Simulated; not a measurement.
# La4Si4, r2SCAN: a self-consistent calculation at fixed positions

Program: an electronic-structure code (development build), plane waves with its own PAW datasets. The cell is disordered. It was generated, and needn't be a real material.

## Input

Lengths are in Å, energies in eV and positions fractional. Keys for the starting density, mixing and convergence are left out.

```yaml
crystal:
  lattice:
    - [6.092507, 1.310138, -1.236956]
    - [-0.712042, 5.393319, -0.063259]
    - [0.025414, -0.495372, 6.074588]
  atoms:
    - { symbol: La, position: [0.476068, 0.971483, 0.054861] }
    - { symbol: La, position: [0.355195, 0.445158, 0.591636] }
    - { symbol: La, position: [0.98, 0.944015, 0.520134] }
    - { symbol: La, position: [0.109067, 0.516511, 0.044675] }
    - { symbol: Si, position: [0.952539, 0.02595, 0.999781] }
    - { symbol: Si, position: [0.740275, 0.547406, 0.254138] }
    - { symbol: Si, position: [0.503395, 0.930553, 0.582811] }
    - { symbol: Si, position: [0.812852, 0.44107, 0.623038] }
kpoints:
  mp_grid: { grid: [3, 4, 3], shift: [0.0, 0.5, 0.0] }
magnetization:
  spin_polarized: false
scf:
  occupations: { method: fermi_dirac }
  lower_state_search: "off"
hamiltonian:
  pseudopotentials: { kind: paw }
  xc: r2scan
basis:
  ecutwfc: 500
```

## Result

- Free energy: -27615.9795 eV per cell, -3451.9974 eV per atom (its zero depends on the PAW datasets)
- Energy extrapolated to zero smearing: -27615.8730 eV per cell
- Valence electrons: 60
- k-points at the start of the run: 18
- Spin: not polarised

Electrons near each atom are the smooth valence density's integral over a sphere (radii in Å: La 1.40, Si 1.40). The spheres may overlap, only waves up to 11 Å⁻¹ are summed, and the values aren't ionic charges.

| Atom | Electrons |
|---|---|
| La 1 | 8.26 |
| La 2 | 8.36 |
| La 3 | 8.33 |
| La 4 | 8.42 |
| Si 5 | 3.23 |
| Si 6 | 3.30 |
| Si 7 | 3.26 |
| Si 8 | 3.40 |

Long-wave Fourier components of the smooth valence density, as its integral over the cell times exp(-iG·r), in electrons:

| h k l | d, Å | Re | Im |
|---|---|---|---|
| 1 0 0 | 6.203 | 2.33 | -5.26 |
| 0 0 1 | 5.945 | -1.21 | 1.14 |
| 0 1 0 | 5.406 | 0.04 | 2.84 |
| 1 0 -1 | 4.801 | -2.77 | -1.46 |
| 1 1 0 | 4.210 | -3.23 | 6.31 |
| 0 1 -1 | 4.164 | -1.36 | 1.94 |
| 1 -1 0 | 3.953 | -0.83 | 3.58 |
| 1 0 1 | 3.917 | 1.22 | -2.84 |
| 0 1 1 | 3.853 | 2.69 | -0.45 |
| 1 1 -1 | 3.808 | -9.02 | -6.71 |
| 1 -1 -1 | 3.405 | -11.8 | -1.01 |
| 1 -1 1 | 3.189 | -13.4 | 5.54 |
| 1 1 1 | 3.155 | -11.6 | 0.87 |
| 2 0 0 | 3.102 | 8.26 | 3.54 |

This state isn't known to be the ground state.
